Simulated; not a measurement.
# Li4Y4O8, PBE: a self-consistent calculation at fixed positions

Program: an electronic-structure code (development build), plane waves with its own PAW datasets. The cell is a known structure type with other elements put in, at an estimated volume, with no exact symmetry. It was generated, and needn't be a real material.

## Input

Lengths are in Å, energies in eV and positions fractional. Keys for the starting density, mixing and convergence are left out.

```yaml
crystal:
  lattice:
    - [6.20869679, 0.12299162, -0.01070663]
    - [0.12429831, 5.92526606, -0.06057275]
    - [-3.04456813, -0.11341827, 5.78366816]
  atoms:
    - { symbol: Li, position: [0.255519, 0.627527, 0.001821] }
    - { symbol: Li, position: [0.746151, 0.13454, 0.493522] }
    - { symbol: Li, position: [0.74786, 0.375985, 0.99427] }
    - { symbol: Li, position: [0.246811, 0.880173, 0.500473] }
    - { symbol: "Y", position: [0.247458, 0.12856, 0.999384] }
    - { symbol: "Y", position: [0.747289, 0.626404, 0.506123] }
    - { symbol: "Y", position: [0.755817, 0.870324, 0.001934] }
    - { symbol: "Y", position: [0.251222, 0.371477, 0.500807] }
    - { symbol: O, position: [0.994478, 0.15403, 0.195052] }
    - { symbol: O, position: [0.004011, 0.651906, 0.298116] }
    - { symbol: O, position: [0.005396, 0.849387, 0.80492] }
    - { symbol: O, position: [0.009018, 0.345244, 0.707645] }
    - { symbol: O, position: [0.455044, 0.103243, 0.753404] }
    - { symbol: O, position: [0.561256, 0.597151, 0.757593] }
    - { symbol: O, position: [0.559996, 0.902053, 0.255046] }
    - { symbol: O, position: [0.44742, 0.405574, 0.248817] }
kpoints:
  mp_grid: { grid: [4, 3, 3], shift: [0.5, 0.0, 0.5] }
magnetization:
  spin_polarized: false
scf:
  occupations: { method: gaussian, width: 0.2157 }
hamiltonian:
  pseudopotentials: { kind: paw }
  xc: pbe
basis:
  ecutwfc: 420
```

## Result

- Free energy: -20778.4512 eV per cell, -1298.6532 eV per atom (its zero depends on the PAW datasets)
- Energy extrapolated to zero smearing: -20778.4512 eV per cell
- Valence electrons: 104
- k-points at the start of the run: 18
- Spin: not polarised

Electrons near each atom are the smooth valence density's integral over a sphere (radii in Å: Li 1.40, Y 1.40, O 0.95). The spheres may overlap, only waves up to 11 Å⁻¹ are summed, and the values aren't ionic charges.

| Atom | Electrons |
|---|---|
| Li 1 | 3.06 |
| Li 2 | 3.01 |
| Li 3 | 3.14 |
| Li 4 | 2.96 |
| Y 5 | 9.07 |
| Y 6 | 9.03 |
| Y 7 | 9.09 |
| Y 8 | 9.03 |
| O 9 | 5.68 |
| O 10 | 5.68 |
| O 11 | 5.69 |
| O 12 | 5.69 |
| O 13 | 5.68 |
| O 14 | 5.69 |
| O 15 | 5.68 |
| O 16 | 5.68 |

Long-wave Fourier components of the smooth valence density, as the integral over the cell of the density times exp(-iG·r), in electrons:

| h k l | d, Å | Re | Im |
|---|---|---|---|
| 0 1 0 | 5.921 | -0.29 | -0.36 |
| 0 0 1 | 5.778 | 0.96 | 0.30 |
| 1 0 0 | 5.487 | 1.51 | 0.34 |
| 1 0 -1 | 5.445 | 0.87 | 0.15 |
| 0 1 -1 | 4.176 | 16.8 | 0.33 |
| 1 1 -1 | 4.101 | -2.08 | 0.37 |
| 0 1 1 | 4.096 | 17.3 | -0.19 |
| 1 1 0 | 4.080 | -17.4 | 0.40 |
| 1 -1 0 | 3.971 | 18.3 | -0.02 |
| 1 -1 -1 | 3.921 | -2.19 | -0.47 |
| 1 0 1 | 3.286 | 0.81 | 0.10 |
| 1 0 -2 | 3.259 | 2.63 | 0.18 |
| 2 0 -1 | 3.102 | -0.62 | 0.75 |
| 0 2 0 | 2.960 | -1.22 | -0.14 |

This state isn't known to be the ground state.
